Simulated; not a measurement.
# RbCF4, r2SCAN: a self-consistent calculation at fixed positions

Program: an electronic-structure code (development build), plane waves with its own PAW datasets. The cell is a known structure type with other elements put in, then strained and with its atoms displaced. It was generated, and needn't be a real material.

## Input

Lengths are in Å, energies in eV and positions fractional. Keys for the starting density, mixing and convergence are left out.

```yaml
crystal:
  lattice:
    - [3.55647, 0.097184, -0.092203]
    - [0.097184, 3.569725, -0.105723]
    - [-0.158924, -0.182227, 6.52499]
  atoms:
    - { symbol: Rb, position: [0.497791, 0.509732, 0.500381] }
    - { symbol: C, position: [0.99708, 0.985588, 0.995078] }
    - { symbol: F, position: [0.503701, 0.998768, 0.993755] }
    - { symbol: F, position: [0.996798, 0.490252, 0.006189] }
    - { symbol: F, position: [0.031372, 0.002204, 0.26986] }
    - { symbol: F, position: [0.99802, 0.995471, 0.727581] }
kpoints:
  mp_grid: { grid: [5, 5, 3], shift: [0.5, 0.0, 0.5] }
magnetization:
  spin_polarized: false
scf:
  occupations: { method: fermi_dirac }
  lower_state_search: "off"
hamiltonian:
  pseudopotentials: { kind: paw }
  xc: r2scan
basis:
  ecutwfc: 500
```

## Result

- Free energy: -6763.4692 eV per cell, -1127.2449 eV per atom (its zero depends on the PAW datasets)
- Energy extrapolated to zero smearing: -6763.4599 eV per cell
- Valence electrons: 41
- k-points at the start of the run: 38
- Spin: not polarised

Electrons near each atom are the smooth valence density's integral over a sphere (radii in Å: Rb 1.40, C 1.06, F 0.96). The spheres may overlap, only waves up to 11 Å⁻¹ are summed, and the values aren't ionic charges.

| Atom | Electrons |
|---|---|
| Rb 1 | 7.46 |
| C 2 | 3.16 |
| F 3 | 6.65 |
| F 4 | 6.65 |
| F 5 | 6.66 |
| F 6 | 6.67 |

Long-wave Fourier components of the smooth valence density, as its integral over the cell times exp(-iG·r), in electrons:

| h k l | d, Å | Re | Im |
|---|---|---|---|
| 0 0 1 | 6.511 | 7.52 | 0.08 |
| 0 1 0 | 3.562 | 8.99 | 0.28 |
| 1 0 0 | 3.550 | 8.85 | -0.86 |
| 0 0 2 | 3.256 | 6.77 | -0.07 |
| 0 1 -1 | 3.200 | 5.22 | -0.87 |
| 1 0 -1 | 3.181 | 6.10 | 0.77 |
| 1 0 1 | 3.055 | 3.50 | 0.15 |
| 0 1 1 | 3.054 | 4.38 | 0.05 |
| 1 1 0 | 2.583 | 4.79 | -1.16 |
| 0 1 -2 | 2.472 | -11.1 | -0.70 |
| 1 1 -1 | 2.465 | -11.3 | -0.06 |
| 1 0 -2 | 2.459 | -11.2 | 1.86 |
| 1 -1 0 | 2.451 | 4.38 | -0.49 |
| 1 0 2 | 2.344 | -10.2 | 0.23 |

This state isn't known to be the ground state.
